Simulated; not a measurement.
# Fe2C2O6, PBE +U: a self-consistent calculation at fixed positions

Program: an electronic-structure code (development build), plane waves with its own PAW datasets. The cell matches entry 9016709 of the Crystallography Open Database, at 1.046 times its volume per atom.

## Input

Lengths are in Å, energies in eV and positions fractional. Keys for the starting density, mixing and convergence are left out.

```yaml
crystal:
  lattice:
    - [2.20613814, 1.27371363, 4.2214532]
    - [-2.20613814, 1.27371363, 4.2214532]
    - [0.0, -2.54742726, 4.2214532]
  atoms:
    - { symbol: Fe, position: [0.0, 0.0, 0.0] }
    - { symbol: Fe, position: [0.5, 0.5, 0.5] }
    - { symbol: C, position: [0.25, 0.25, 0.25] }
    - { symbol: C, position: [0.75, 0.75, 0.75] }
    - { symbol: O, position: [0.5396, 0.9604, 0.25] }
    - { symbol: O, position: [0.25, 0.5396, 0.9604] }
    - { symbol: O, position: [0.9604, 0.25, 0.5396] }
    - { symbol: O, position: [0.4604, 0.0396, 0.75] }
    - { symbol: O, position: [0.75, 0.4604, 0.0396] }
    - { symbol: O, position: [0.0396, 0.75, 0.4604] }
kpoints:
  mp_grid: { grid: [5, 5, 5], shift: [0.0, 0.0, 0.0] }
magnetization:
  spin_polarized: true
scf:
  occupations: { method: fermi_dirac, width: 0.0764 }
hamiltonian:
  pseudopotentials: { kind: paw }
  xc: pbe
  hubbard:
    projectors: all-electron-ortho-atomic
    sites: [{ species: Fe, l: d, u_eff: 1.64 }]
basis:
  ecutwfc: 420
```

## Result

- Free energy: -12859.9529 eV per cell, -1285.9953 eV per atom (its zero depends on the PAW datasets)
- Energy extrapolated to zero smearing: -12859.9528 eV per cell
- Valence electrons: 76
- k-points at the start of the run: 19
- Spin: collinear, with every site's spin moment under 0.01 μB

Electrons near each atom are the smooth valence density's integral over a sphere (radii in Å: Fe 1.40, C 1.06, O 0.95). The spheres may overlap, only waves up to 11 Å⁻¹ are summed, and the values aren't ionic charges.

| Atom | Electrons |
|---|---|
| Fe 1 | 17.26 |
| Fe 2 | 17.26 |
| C 3 | 6.10 |
| C 4 | 6.10 |
| O 5 | 6.10 |
| O 6 | 6.10 |
| O 7 | 6.10 |
| O 8 | 6.10 |
| O 9 | 6.10 |
| O 10 | 6.10 |

Long-wave Fourier components of the smooth valence density, as its integral over the cell times exp(-iG·r), in electrons:

| h k l | d, Å | Re | Im |
|---|---|---|---|
| 1 0 1 | 3.272 | 14.8 | 0.00 |
| 0 1 1 | 3.272 | 14.8 | 0.00 |
| 1 1 0 | 3.272 | 14.8 | 0.00 |
| 1 1 2 | 2.438 | 27.0 | 0.00 |
| 1 2 1 | 2.438 | 27.0 | 0.00 |
| 2 1 1 | 2.438 | 27.0 | 0.00 |
| 0 1 -1 | 2.206 | 11.8 | 0.00 |
| 1 -1 0 | 2.206 | 11.8 | 0.00 |
| 1 0 -1 | 2.206 | 11.8 | 0.00 |
| 2 2 2 | 2.111 | -4.18 | 0.00 |
| 0 1 2 | 1.955 | -14.2 | 0.00 |
| 0 2 1 | 1.955 | 14.2 | 0.00 |
| 1 0 2 | 1.955 | 14.2 | 0.00 |
| 2 0 1 | 1.955 | -14.2 | 0.00 |

This state isn't known to be the ground state.
